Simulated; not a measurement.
# MgCl2O2H4Al2P2, PBE: a self-consistent calculation at fixed positions

Program: an electronic-structure code (development build), plane waves with its own PAW datasets. The cell is a stack of two films. It was generated, and needn't be a real material.

## Input

Lengths are in Å, energies in eV and positions fractional. Keys for the starting density, mixing and convergence are left out.

```yaml
crystal:
  lattice:
    - [3.974238, 0.102085, -0.05289]
    - [0.154134, -5.417034, -0.264148]
    - [-0.140131, 0.466998, 9.939757]
  atoms:
    - { symbol: Mg, position: [0.311415, 0.339352, 0.486103] }
    - { symbol: Cl, position: [0.591957, 0.709382, 0.071451] }
    - { symbol: Cl, position: [0.808808, 0.145177, 0.359782] }
    - { symbol: O, position: [0.150531, 0.221419, 0.072627] }
    - { symbol: O, position: [0.241886, 0.621314, 0.358892] }
    - { symbol: H, position: [0.031982, 0.215214, 0.149807] }
    - { symbol: H, position: [0.273367, 0.080261, 0.05741] }
    - { symbol: H, position: [0.382351, 0.632275, 0.267369] }
    - { symbol: H, position: [0.088903, 0.779885, 0.372192] }
    - { symbol: Al, position: [0.64144, 0.315618, 0.656809] }
    - { symbol: Al, position: [0.147411, 0.813358, 0.844835] }
    - { symbol: P, position: [0.175551, 0.572948, 0.655281] }
    - { symbol: P, position: [0.64954, 0.074053, 0.854777] }
kpoints:
  mp_grid: { grid: [5, 4, 2], shift: [0.0, 0.0, 0.5] }
magnetization:
  spin_polarized: false
scf:
  occupations: { method: fermi_dirac }
  lower_state_search: "off"
hamiltonian:
  pseudopotentials: { kind: paw }
  xc: pbe
basis:
  ecutwfc: 420
```

## Result

- Free energy: -7868.3377 eV per cell, -605.2567 eV per atom (its zero depends on the PAW datasets)
- Energy extrapolated to zero smearing: -7868.3243 eV per cell
- Valence electrons: 56
- k-points at the start of the run: 20
- Spin: not polarised

Electrons near each atom are the smooth valence density's integral over a sphere (radii in Å: Mg 1.40, Cl 1.28, O 0.95, H 0.66, Al 1.40, P 1.39). The spheres may overlap, only waves up to 11 Å⁻¹ are summed, and the values aren't ionic charges.

| Atom | Electrons |
|---|---|
| Mg 1 | 9.59 |
| Cl 2 | 6.14 |
| Cl 3 | 6.22 |
| O 4 | 6.08 |
| O 5 | 5.86 |
| H 6 | 1.20 |
| H 7 | 1.23 |
| H 8 | 0.77 |
| H 9 | 0.84 |
| Al 10 | 2.26 |
| Al 11 | 2.10 |
| P 12 | 4.86 |
| P 13 | 4.36 |

Long-wave Fourier components of the smooth valence density, as its integral over the cell times exp(-iG·r), in electrons:

| h k l | d, Å | Re | Im |
|---|---|---|---|
| 0 0 1 | 9.902 | -5.11 | -6.93 |
| 0 1 0 | 5.401 | -5.24 | -7.74 |
| 0 0 2 | 4.951 | 9.15 | 3.04 |
| 0 1 -1 | 4.945 | 10.2 | 4.75 |
| 0 1 1 | 4.561 | 8.45 | 6.40 |
| 1 0 0 | 3.974 | -1.86 | -11.4 |
| 0 1 -2 | 3.837 | -3.06 | -11.0 |
| 1 0 -1 | 3.722 | 2.54 | 9.15 |
| 1 0 1 | 3.656 | -2.66 | 6.00 |
| 0 1 2 | 3.487 | -3.29 | -4.54 |
| 0 0 3 | 3.301 | 2.90 | -13.7 |
| 1 1 0 | 3.203 | -0.77 | 7.33 |
| 1 -1 0 | 3.200 | 5.04 | 13.8 |
| 1 0 -2 | 3.139 | -1.35 | -7.07 |

This state isn't known to be the ground state.
